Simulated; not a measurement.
# Ag2PrSi2, r2SCAN +U with spin-orbit coupling: a self-consistent calculation at fixed positions

Program: an electronic-structure code (development build), plane waves with its own PAW datasets. The cell is a known structure type with other elements put in, at an estimated volume. It was generated, and needn't be a real material.

## Input

Lengths are in Å, energies in eV and positions fractional. Keys for the starting density, mixing and convergence are left out.

```yaml
crystal:
  lattice:
    - [0.0, 4.087062, 0.0]
    - [4.087062, 0.0, 0.0]
    - [2.043531, 2.043531, -5.459217]
  atoms:
    - { symbol: Ag, position: [0.75, 0.25, 0.5] }
    - { symbol: Ag, position: [0.25, 0.75, 0.5] }
    - { symbol: Pr, position: [0.0, 0.0, 0.0] }
    - { symbol: Si, position: [0.378, 0.378, 0.244] }
    - { symbol: Si, position: [0.622, 0.622, 0.756] }
kpoints:
  mp_grid: { grid: [5, 5, 4], shift: [0.0, 0.0, 0.0] }
magnetization:
  noncollinear: true
  spin_orbit: true
scf:
  occupations: { method: gaussian, width: 0.0304 }
hamiltonian:
  pseudopotentials: { kind: paw_fr }
  xc: r2scan
  hubbard:
    projectors: all-electron-ortho-atomic
    sites: [{ species: Ag, l: d, u_eff: 2.06 }]
basis:
  ecutwfc: 500
```

## Result

- Free energy: -23403.3141 eV per cell, -4680.6628 eV per atom (its zero depends on the PAW datasets)
- Energy extrapolated to zero smearing: -23403.3101 eV per cell
- Valence electrons: 59
- k-points at the start of the run: 33
- Spin: spinor wavefunctions, with every site's spin moment under 0.01 μB

Electrons near each atom are the smooth valence density's integral over a sphere (radii in Å: Ag 1.40, Pr 1.40, Si 1.40). The spheres may overlap, only waves up to 11 Å⁻¹ are summed, and the values aren't ionic charges.

| Atom | Electrons |
|---|---|
| Ag 1 | 18.48 |
| Ag 2 | 18.48 |
| Pr 3 | 10.37 |
| Si 4 | 3.56 |
| Si 5 | 3.56 |

Eigenvalues of the Hubbard occupation matrices (spin and orbital together):

- Ag 1 4d: 0.96 0.96 0.96 0.96 0.97 0.97 0.98 0.98 0.99 0.99
- Ag 2 4d: 0.96 0.96 0.96 0.96 0.97 0.97 0.98 0.98 0.99 0.99

Long-wave Fourier components of the smooth valence density, as its integral over the cell times exp(-iG·r), in electrons:

| h k l | d, Å | Re | Im |
|---|---|---|---|
| 0 0 1 | 5.459 | -23.2 | 0.00 |
| 0 1 0 | 3.828 | 4.75 | 0.00 |
| 0 1 1 | 3.828 | 4.75 | 0.00 |
| 1 0 0 | 3.828 | 4.75 | 0.00 |
| 1 0 1 | 3.828 | 4.75 | 0.00 |
| 1 1 1 | 2.890 | -17.5 | 0.00 |
| 1 -1 0 | 2.890 | -17.5 | 0.00 |
| 0 0 2 | 2.730 | 26.5 | 0.00 |
| 0 1 2 | 2.718 | 5.78 | 0.00 |
| 0 1 -1 | 2.718 | 5.78 | 0.00 |
| 1 0 2 | 2.718 | 5.78 | 0.00 |
| 1 0 -1 | 2.718 | 5.78 | 0.00 |
| 1 1 0 | 2.554 | 26.4 | 0.00 |
| 1 1 2 | 2.554 | 26.4 | 0.00 |

A later search on this cell and these settings reached a state 291 meV per atom lower, so the state above isn't the ground state. An open f shell has many self-consistent states, and a run often ends in a higher one.
